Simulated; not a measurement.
# O6SBa2Re, HSE06: a self-consistent calculation at fixed positions

Program: an electronic-structure code (development build), plane waves with its own PAW datasets. The cell is a known structure type with other elements put in, at an estimated volume. It was generated, and needn't be a real material.

## Input

Lengths are in Å, energies in eV and positions fractional. Keys for the starting density, mixing and convergence are left out.

```yaml
crystal:
  lattice:
    - [0.0, 4.118831, 4.118831]
    - [4.118831, 0.0, 4.118831]
    - [4.118831, 4.118831, 0.0]
  atoms:
    - { symbol: O, position: [0.75, 0.25, 0.25] }
    - { symbol: O, position: [0.25, 0.75, 0.25] }
    - { symbol: O, position: [0.25, 0.75, 0.75] }
    - { symbol: O, position: [0.75, 0.25, 0.75] }
    - { symbol: O, position: [0.25, 0.25, 0.75] }
    - { symbol: O, position: [0.75, 0.75, 0.25] }
    - { symbol: S, position: [0.5, 0.5, 0.5] }
    - { symbol: Ba, position: [0.25, 0.25, 0.25] }
    - { symbol: Ba, position: [0.75, 0.75, 0.75] }
    - { symbol: Re, position: [0.0, 0.0, 0.0] }
kpoints:
  mp_grid: { grid: [2, 2, 2], shift: [0, 0, 0] }
magnetization:
  spin_polarized: false
scf:
  occupations: { method: fermi_dirac }
hamiltonian:
  pseudopotentials: { kind: paw }
  xc: hse06
basis:
  ecutwfc: 420
```

## Result

The hybrid ran on the mesh above. Its free energy and density were then corrected to a 4×4×4 mesh, by adding the change that a PBE run showed between the two meshes.

- Free energy: -27081.4707 eV per cell, -2708.1471 eV per atom (its zero depends on the PAW datasets)
- Valence electrons: 77
- k-points at the start of the run: 3
- Spin: not polarised

Electrons near each atom are the smooth valence density's integral over a sphere (radii in Å: O 0.95, S 1.32, Ba 1.40, Re 1.40). The spheres may overlap, only waves up to 11 Å⁻¹ are summed, and the values aren't ionic charges.

| Atom | Electrons |
|---|---|
| O 1 | 5.65 |
| O 2 | 5.65 |
| O 3 | 5.65 |
| O 4 | 5.65 |
| O 5 | 5.65 |
| O 6 | 5.65 |
| S 7 | 5.08 |
| Ba 8 | 7.36 |
| Ba 9 | 7.36 |
| Re 10 | 13.76 |

Long-wave Fourier components of the smooth valence density, as its integral over the cell times exp(-iG·r), in electrons:

| h k l | d, Å | Re | Im |
|---|---|---|---|
| 0 1 0 | 4.756 | 7.33 | 0.00 |
| 1 0 0 | 4.756 | 7.33 | 0.00 |
| 1 1 1 | 4.756 | 7.33 | 0.00 |
| 0 0 1 | 4.756 | 7.33 | 0.00 |
| 0 1 1 | 4.119 | 13.5 | 0.00 |
| 1 0 1 | 4.119 | 13.5 | 0.00 |
| 1 1 0 | 4.119 | 13.5 | 0.00 |
| 1 -1 0 | 2.913 | 7.56 | 0.00 |
| 0 1 -1 | 2.913 | 7.56 | 0.00 |
| 1 0 -1 | 2.913 | 7.56 | 0.00 |
| 1 2 1 | 2.913 | 7.56 | 0.00 |
| 2 1 1 | 2.913 | 7.56 | 0.00 |
| 1 1 2 | 2.913 | 7.56 | 0.00 |
| 0 1 2 | 2.484 | 4.89 | 0.00 |

This state isn't known to be the ground state.
